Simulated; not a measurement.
# Re2Br12K4, r2SCAN: a self-consistent calculation at fixed positions

Program: an electronic-structure code (development build), plane waves with its own PAW datasets. The cell is disordered. It was generated, and needn't be a real material.

## Input

Lengths are in Å, energies in eV and positions fractional. Keys for the starting density, mixing and convergence are left out.

```yaml
crystal:
  lattice:
    - [8.554846, -0.919691, -0.736505]
    - [-0.752973, 7.854308, -2.365096]
    - [-0.306204, -0.262576, 9.496344]
  atoms:
    - { symbol: Re, position: [0.840761, 0.50651, 0.124293] }
    - { symbol: Re, position: [0.036554, 0.487728, 0.453321] }
    - { symbol: Br, position: [0.630164, 0.506355, 0.716498] }
    - { symbol: Br, position: [0.065314, 0.405208, 0.756541] }
    - { symbol: Br, position: [0.376647, 0.471423, 0.946397] }
    - { symbol: Br, position: [0.697734, 0.694119, 0.509618] }
    - { symbol: Br, position: [0.120185, 0.054723, 0.734149] }
    - { symbol: Br, position: [0.206693, 0.561002, 0.196432] }
    - { symbol: Br, position: [0.356823, 0.857024, 0.463313] }
    - { symbol: Br, position: [0.351289, 0.228211, 0.544536] }
    - { symbol: Br, position: [0.950619, 0.720964, 0.753248] }
    - { symbol: Br, position: [0.887803, 0.136165, 0.933297] }
    - { symbol: Br, position: [0.75489, 0.177744, 0.597264] }
    - { symbol: Br, position: [0.590244, 0.23786, 0.855628] }
    - { symbol: K, position: [0.398613, 0.821181, 0.819421] }
    - { symbol: K, position: [0.481424, 0.309175, 0.233087] }
    - { symbol: K, position: [0.089399, 0.925233, 0.139387] }
    - { symbol: K, position: [0.639554, 0.876869, 0.230059] }
kpoints:
  mp_grid: { grid: [2, 3, 2], shift: [0.5, 0.0, 0.5] }
magnetization:
  spin_polarized: false
scf:
  occupations: { method: fermi_dirac }
  lower_state_search: "off"
hamiltonian:
  pseudopotentials: { kind: paw }
  xc: r2scan
basis:
  ecutwfc: 500
```

## Result

- Free energy: -61436.5197 eV per cell, -3413.1400 eV per atom (its zero depends on the PAW datasets)
- Energy extrapolated to zero smearing: -61436.1287 eV per cell
- Valence electrons: 150
- k-points at the start of the run: 6
- Spin: not polarised

Electrons near each atom are the smooth valence density's integral over a sphere (radii in Å: Re 1.40, Br 1.40, K 1.40). The spheres may overlap, only waves up to 11 Å⁻¹ are summed, and the values aren't ionic charges.

| Atom | Electrons |
|---|---|
| Re 1 | 12.93 |
| Re 2 | 12.84 |
| Br 3 | 5.95 |
| Br 4 | 5.90 |
| Br 5 | 6.00 |
| Br 6 | 5.97 |
| Br 7 | 5.93 |
| Br 8 | 5.96 |
| Br 9 | 5.98 |
| Br 10 | 5.94 |
| Br 11 | 5.93 |
| Br 12 | 5.96 |
| Br 13 | 5.96 |
| Br 14 | 5.97 |
| K 15 | 7.79 |
| K 16 | 7.79 |
| K 17 | 7.79 |
| K 18 | 7.79 |

Long-wave Fourier components of the smooth valence density, as the integral over the cell of the density times exp(-iG·r), in electrons:

| h k l | d, Å | Re | Im |
|---|---|---|---|
| 0 0 1 | 8.893 | -0.85 | 4.71 |
| 1 0 0 | 8.379 | 7.20 | 3.68 |
| 0 1 0 | 7.647 | -22.3 | -1.46 |
| 0 1 -1 | 7.097 | -6.86 | -9.86 |
| 1 0 -1 | 6.722 | -1.54 | 5.16 |
| 1 -1 0 | 6.372 | -13.2 | -8.93 |
| 1 0 1 | 5.621 | 2.11 | 3.53 |
| 1 -1 1 | 5.577 | 3.94 | -0.08 |
| 1 1 -1 | 5.267 | 13.5 | -10.6 |
| 1 1 0 | 5.126 | -8.50 | -3.49 |
| 0 1 1 | 5.023 | 8.49 | 6.27 |
| 1 -1 -1 | 4.856 | 9.49 | -7.21 |
| 0 1 -2 | 4.569 | -5.61 | -8.59 |
| 0 0 2 | 4.446 | -10.1 | -8.62 |

This state isn't known to be the ground state.
